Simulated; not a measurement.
# F6RbCl, PBE: a self-consistent calculation at fixed positions

Program: an electronic-structure code (development build), plane waves with its own PAW datasets. The cell is a known structure type with other elements put in, then strained and with its atoms displaced. It was generated, and needn't be a real material.

## Input

Lengths are in Å, energies in eV and positions fractional. Keys for the starting density, mixing and convergence are left out.

```yaml
crystal:
  lattice:
    - [5.192206, 0.003554, 0.008776]
    - [-0.58433, 5.164855, -0.037185]
    - [-0.579663, -0.695775, 5.157784]
  atoms:
    - { symbol: F, position: [0.083583, 0.795484, 0.688436] }
    - { symbol: F, position: [0.696504, 0.061028, 0.811666] }
    - { symbol: F, position: [0.797822, 0.702699, 0.080866] }
    - { symbol: F, position: [0.925423, 0.191955, 0.291789] }
    - { symbol: F, position: [0.295043, 0.921583, 0.205847] }
    - { symbol: F, position: [0.191223, 0.291817, 0.930728] }
    - { symbol: Rb, position: [0.503696, 0.489819, 0.502919] }
    - { symbol: Cl, position: [0.008646, 0.9952, 0.993162] }
kpoints:
  mp_grid: { grid: [4, 4, 4], shift: [0.0, 0.5, 0.0] }
magnetization:
  spin_polarized: false
scf:
  occupations: { method: fermi_dirac }
  lower_state_search: "off"
hamiltonian:
  pseudopotentials: { kind: paw }
  xc: pbe
basis:
  ecutwfc: 420
```

## Result

- Free energy: -9189.8436 eV per cell, -1148.7304 eV per atom (its zero depends on the PAW datasets)
- Energy extrapolated to zero smearing: -9189.8436 eV per cell
- Valence electrons: 58
- k-points at the start of the run: 32
- Spin: not polarised

Electrons near each atom are the smooth valence density's integral over a sphere (radii in Å: F 0.96, Rb 1.40, Cl 1.28). The spheres may overlap, only waves up to 11 Å⁻¹ are summed, and the values aren't ionic charges.

| Atom | Electrons |
|---|---|
| F 1 | 6.58 |
| F 2 | 6.59 |
| F 3 | 6.58 |
| F 4 | 6.59 |
| F 5 | 6.59 |
| F 6 | 6.61 |
| Rb 7 | 7.43 |
| Cl 8 | 6.48 |

Long-wave Fourier components of the smooth valence density, as its integral over the cell times exp(-iG·r), in electrons:

| h k l | d, Å | Re | Im |
|---|---|---|---|
| 0 0 1 | 5.154 | 10.0 | -0.59 |
| 1 0 0 | 5.119 | 10.1 | -0.34 |
| 0 1 0 | 5.114 | 10.7 | 0.52 |
| 0 1 -1 | 3.916 | 9.61 | -0.37 |
| 1 0 -1 | 3.883 | 8.60 | 1.10 |
| 1 -1 0 | 3.873 | 8.97 | -0.30 |
| 1 0 1 | 3.424 | 7.10 | 0.17 |
| 1 1 0 | 3.408 | 6.72 | -0.25 |
| 0 1 1 | 3.399 | 7.00 | -0.70 |
| 1 -1 1 | 3.114 | 4.64 | 0.99 |
| 1 1 -1 | 3.106 | 3.84 | -0.17 |
| 1 -1 -1 | 3.079 | 5.07 | 1.87 |
| 1 1 1 | 2.636 | -27.4 | -1.02 |
| 0 0 2 | 2.577 | -4.11 | -0.48 |

This state isn't known to be the ground state.
